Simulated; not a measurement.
# CrSe2Cu, PBE: a self-consistent calculation at fixed positions

Program: an electronic-structure code (development build), plane waves with its own PAW datasets. The cell is a crystal's, with a point defect. It was generated, and needn't be a real material.

## Input

Lengths are in Å, energies in eV and positions fractional. Keys for the starting density, mixing and convergence are left out.

```yaml
crystal:
  lattice:
    - [3.691913, -0.056815, -0.09316]
    - [-1.89516, 3.296194, -0.067003]
    - [-2.026553, 0.886507, 6.479457]
  atoms:
    - { symbol: Cr, position: [0.997742, 0.986155, 0.001887], spin: 3.0 }
    - { symbol: Se, position: [0.123431, 0.863698, 0.398533] }
    - { symbol: Se, position: [0.748231, 0.26196, 0.229682] }
    - { symbol: Cu, position: [0.252313, 0.759902, 0.771327], spin: 1.0 }
kpoints:
  mp_grid: { grid: [6, 6, 3], shift: [0.0, 0.0, 0.5] }
magnetization:
  spin_polarized: true
scf:
  occupations: { method: methfessel_paxton, width: 0.1583 }
hamiltonian:
  pseudopotentials: { kind: paw }
  xc: pbe
basis:
  ecutwfc: 420
```

## Result

- Free energy: -20937.2220 eV per cell, -5234.3055 eV per atom (its zero depends on the PAW datasets)
- Energy extrapolated to zero smearing: -20937.2225 eV per cell
- Valence electrons: 65
- k-points at the start of the run: 56
- Spin: collinear
- Total spin moment of the cell: about 2.9 μB

Electrons near each atom are the smooth valence density's integral over a sphere (radii in Å: Cr 1.40, Se 1.40, Cu 1.40). The spheres may overlap, only waves up to 11 Å⁻¹ are summed, and the values aren't ionic charges. The spin moments are the program's own, from other spheres that don't overlap.

| Atom | Electrons | Spin moment, μB |
|---|---|---|
| Cr 1 | 13.22 | 2.83 |
| Se 2 | 15.29 | -0.03 |
| Se 3 | 15.32 | -0.11 |
| Cu 4 | 18.38 | 0.03 |

Long-wave Fourier components of the smooth valence density, as the integral over the cell of the density times exp(-iG·r), in electrons:

| h k l | d, Å | Re | Im |
|---|---|---|---|
| 0 0 1 | 6.452 | 5.24 | -5.47 |
| 0 1 0 | 3.253 | 17.3 | 13.2 |
| 0 0 2 | 3.226 | -12.2 | 11.7 |
| 1 -1 -1 | 3.216 | 13.8 | 11.5 |
| 1 0 0 | 3.084 | 17.0 | -11.3 |
| 1 0 -1 | 3.081 | -17.7 | 10.6 |
| 1 -1 0 | 3.076 | -16.8 | -13.3 |
| 0 1 1 | 3.025 | -16.6 | -7.88 |
| 0 1 -1 | 2.798 | 22.9 | -2.37 |
| 1 -1 -2 | 2.715 | 22.0 | -0.09 |
| 1 0 1 | 2.557 | 21.6 | 0.54 |
| 1 0 -2 | 2.552 | -1.84 | -4.62 |
| 1 -1 1 | 2.479 | -0.23 | 3.31 |
| 0 1 2 | 2.410 | -2.91 | 5.19 |

This state isn't known to be the ground state.
